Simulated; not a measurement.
# Sn3Rh3Ho3, r2SCAN: a self-consistent calculation at fixed positions

Program: an electronic-structure code (development build), plane waves with its own PAW datasets. The cell is strained, with displaced atoms. It was generated, and needn't be a real material.

## Input

Lengths are in Å, energies in eV and positions fractional. Keys for the starting density, mixing and convergence are left out.

```yaml
crystal:
  lattice:
    - [3.648061, 6.431345, 0.040483]
    - [-3.636443, 6.424637, 0.001891]
    - [0.019288, 0.012227, 3.735041]
  atoms:
    - { symbol: Sn, position: [0.732702, 0.252145, 0.491913] }
    - { symbol: Sn, position: [0.282171, 0.000193, 0.538902] }
    - { symbol: Sn, position: [0.001758, 0.72539, 0.530223] }
    - { symbol: Rh, position: [0.982414, 0.00382, 0.974342] }
    - { symbol: Ho, position: [0.397305, 0.597492, 0.996349] }
    - { symbol: Ho, position: [0.581723, 0.029076, 0.964173] }
    - { symbol: Ho, position: [0.014882, 0.401929, 0.974679] }
    - { symbol: Rh, position: [0.334146, 0.359312, 0.519543] }
    - { symbol: Rh, position: [0.666737, 0.674967, 0.498141] }
kpoints:
  mp_grid: { grid: [3, 3, 5], shift: [0.5, 0.5, 0.0] }
magnetization:
  spin_polarized: false
scf:
  occupations: { method: methfessel_paxton, width: 0.1698 }
hamiltonian:
  pseudopotentials: { kind: paw }
  xc: r2scan
basis:
  ecutwfc: 500
```

## Result

- Free energy: -71351.3380 eV per cell, -7927.9264 eV per atom (its zero depends on the PAW datasets)
- Energy extrapolated to zero smearing: -71351.2884 eV per cell
- Valence electrons: 156
- k-points at the start of the run: 23
- Spin: not polarised

Electrons near each atom are the smooth valence density's integral over a sphere (radii in Å: Sn 1.40, Rh 1.40, Ho 1.40). The spheres may overlap, only waves up to 11 Å⁻¹ are summed, and the values aren't ionic charges.

| Atom | Electrons |
|---|---|
| Sn 1 | 12.57 |
| Sn 2 | 12.50 |
| Sn 3 | 12.59 |
| Rh 4 | 16.53 |
| Ho 5 | 19.08 |
| Ho 6 | 19.12 |
| Ho 7 | 19.05 |
| Rh 8 | 16.64 |
| Rh 9 | 16.40 |

Long-wave Fourier components of the smooth valence density, as its integral over the cell times exp(-iG·r), in electrons:

| h k l | d, Å | Re | Im |
|---|---|---|---|
| 1 1 0 | 6.428 | -2.36 | 7.38 |
| 1 0 0 | 6.342 | -4.36 | -2.00 |
| 0 1 0 | 6.333 | -3.38 | -2.15 |
| 0 0 1 | 3.735 | 4.57 | 13.4 |
| 2 1 0 | 3.696 | 4.54 | -8.13 |
| 1 2 0 | 3.691 | 10.2 | 7.83 |
| 1 -1 0 | 3.642 | 2.70 | 13.9 |
| 1 1 1 | 3.239 | 5.14 | -2.50 |
| 1 0 1 | 3.236 | 9.89 | -0.47 |
| 0 1 -1 | 3.225 | 6.42 | -7.77 |
| 1 1 -1 | 3.220 | 9.18 | 5.00 |
| 2 2 0 | 3.214 | 14.0 | 6.85 |
| 0 1 1 | 3.209 | 8.15 | 0.01 |
| 1 0 -1 | 3.201 | 4.83 | -3.82 |

This state isn't known to be the ground state.
